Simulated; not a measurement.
# MnN, PBE: a self-consistent calculation at fixed positions

Program: an electronic-structure code (development build), plane waves with its own PAW datasets. The cell is a known structure type with other elements put in, then strained and with its atoms displaced. It was generated, and needn't be a real material.

## Input

Lengths are in Å, energies in eV and positions fractional. Keys for the starting density, mixing and convergence are left out.

```yaml
crystal:
  lattice:
    - [-0.026535, 2.059668, 2.171871]
    - [2.14847, -0.010144, 2.15548]
    - [2.128267, 2.023074, 0.010059]
  atoms:
    - { symbol: Mn, position: [0.957606, 0.001399, 0.007172] }
    - { symbol: "N", position: [0.511317, 0.498094, 0.497693] }
kpoints:
  mp_grid: { grid: [7, 7, 7], shift: [0.0, 0.0, 0.5] }
magnetization:
  spin_polarized: false
scf:
  occupations: { method: fermi_dirac }
  lower_state_search: "off"
hamiltonian:
  pseudopotentials: { kind: paw }
  xc: pbe
basis:
  ecutwfc: 420
```

## Result

- Free energy: -4282.3703 eV per cell, -2141.1851 eV per atom (its zero depends on the PAW datasets)
- Energy extrapolated to zero smearing: -4282.3068 eV per cell
- Valence electrons: 20
- k-points at the start of the run: 172
- Spin: not polarised

Electrons near each atom are the smooth valence density's integral over a sphere (radii in Å: Mn 1.40, N 1.02). The spheres may overlap, only waves up to 11 Å⁻¹ are summed, and the values aren't ionic charges.

| Atom | Electrons |
|---|---|
| Mn 1 | 14.93 |
| N 2 | 4.85 |

Long-wave Fourier components of the smooth valence density, as its integral over the cell times exp(-iG·r), in electrons:

| h k l | d, Å | Re | Im |
|---|---|---|---|
| 1 0 0 | 2.476 | 5.97 | 2.63 |
| 0 1 0 | 2.450 | 6.25 | -0.12 |
| 1 1 1 | 2.434 | 6.03 | 2.05 |
| 0 0 1 | 2.418 | 6.20 | -0.45 |
| 1 1 0 | 2.159 | 10.1 | 1.93 |
| 0 1 1 | 2.151 | 10.3 | -0.38 |
| 1 0 1 | 2.046 | 9.54 | 1.57 |
| 1 0 -1 | 1.526 | 6.17 | 1.54 |
| 1 2 1 | 1.522 | 6.28 | 1.04 |
| 1 -1 0 | 1.499 | 6.01 | 1.32 |
| 2 1 1 | 1.494 | 5.58 | 2.26 |
| 0 1 -1 | 1.476 | 6.03 | 0.19 |
| 1 1 2 | 1.466 | 5.89 | 0.80 |
| 2 1 0 | 1.303 | 2.89 | 2.09 |

This state isn't known to be the ground state.
